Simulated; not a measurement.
# Fe4As4P4, PBE: a self-consistent calculation at fixed positions

Program: an electronic-structure code (development build), plane waves with its own PAW datasets. The cell is a known structure type with other elements put in, then strained and with its atoms displaced. It was generated, and needn't be a real material.

## Input

Lengths are in Å, energies in eV and positions fractional. Keys for the starting density, mixing and convergence are left out.

```yaml
crystal:
  lattice:
    - [5.888936, -0.105353, 0.083365]
    - [-0.064462, 3.938309, 0.116768]
    - [0.095156, 0.217832, 6.776297]
  atoms:
    - { symbol: Fe, position: [0.148082, 0.24882, 0.562361] }
    - { symbol: Fe, position: [0.369893, 0.754404, 0.05472] }
    - { symbol: Fe, position: [0.631039, 0.255703, 0.940975] }
    - { symbol: Fe, position: [0.845243, 0.747953, 0.457308] }
    - { symbol: As, position: [0.009498, 0.238653, 0.176863] }
    - { symbol: As, position: [0.485381, 0.764034, 0.660705] }
    - { symbol: As, position: [0.521106, 0.24589, 0.332159] }
    - { symbol: As, position: [0.937538, 0.734373, 0.84673] }
    - { symbol: P, position: [0.761157, 0.24525, 0.617723] }
    - { symbol: P, position: [0.746651, 0.734124, 0.142421] }
    - { symbol: P, position: [0.287963, 0.25098, 0.888491] }
    - { symbol: P, position: [0.219912, 0.749263, 0.376796] }
kpoints:
  mp_grid: { grid: [3, 5, 3], shift: [0.5, 0.0, 0.5] }
magnetization:
  spin_polarized: false
scf:
  occupations: { method: fermi_dirac }
  lower_state_search: "off"
hamiltonian:
  pseudopotentials: { kind: paw }
  xc: pbe
basis:
  ecutwfc: 420
```

## Result

- Free energy: -40366.1187 eV per cell, -3363.8432 eV per atom (its zero depends on the PAW datasets)
- Energy extrapolated to zero smearing: -40365.9488 eV per cell
- Valence electrons: 144
- k-points at the start of the run: 23
- Spin: not polarised

Electrons near each atom are the smooth valence density's integral over a sphere (radii in Å: Fe 1.40, As 1.40, P 1.39). The spheres may overlap, only waves up to 11 Å⁻¹ are summed, and the values aren't ionic charges.

| Atom | Electrons |
|---|---|
| Fe 1 | 16.06 |
| Fe 2 | 16.16 |
| Fe 3 | 16.37 |
| Fe 4 | 16.41 |
| As 5 | 14.17 |
| As 6 | 14.20 |
| As 7 | 14.18 |
| As 8 | 14.17 |
| P 9 | 5.18 |
| P 10 | 5.20 |
| P 11 | 5.16 |
| P 12 | 5.02 |

Long-wave Fourier components of the smooth valence density, as its integral over the cell times exp(-iG·r), in electrons:

| h k l | d, Å | Re | Im |
|---|---|---|---|
| 0 0 1 | 6.765 | -0.62 | 0.15 |
| 1 0 0 | 5.885 | -3.81 | 5.37 |
| 1 0 1 | 4.507 | -11.1 | -0.42 |
| 1 0 -1 | 4.376 | -7.44 | 2.09 |
| 0 1 0 | 3.931 | 0.60 | -0.06 |
| 0 1 1 | 3.495 | -15.3 | -0.67 |
| 0 0 2 | 3.382 | 17.4 | -0.72 |
| 1 -1 0 | 3.324 | 2.91 | -0.87 |
| 0 1 -1 | 3.310 | 13.0 | 1.29 |
| 1 1 0 | 3.216 | -5.62 | -1.91 |
| 1 -1 -1 | 3.026 | -25.3 | -3.90 |
| 1 1 1 | 2.983 | 25.0 | -4.45 |
| 1 0 2 | 2.971 | -22.8 | -1.22 |
| 2 0 0 | 2.942 | 20.7 | 5.05 |

This state isn't known to be the ground state.
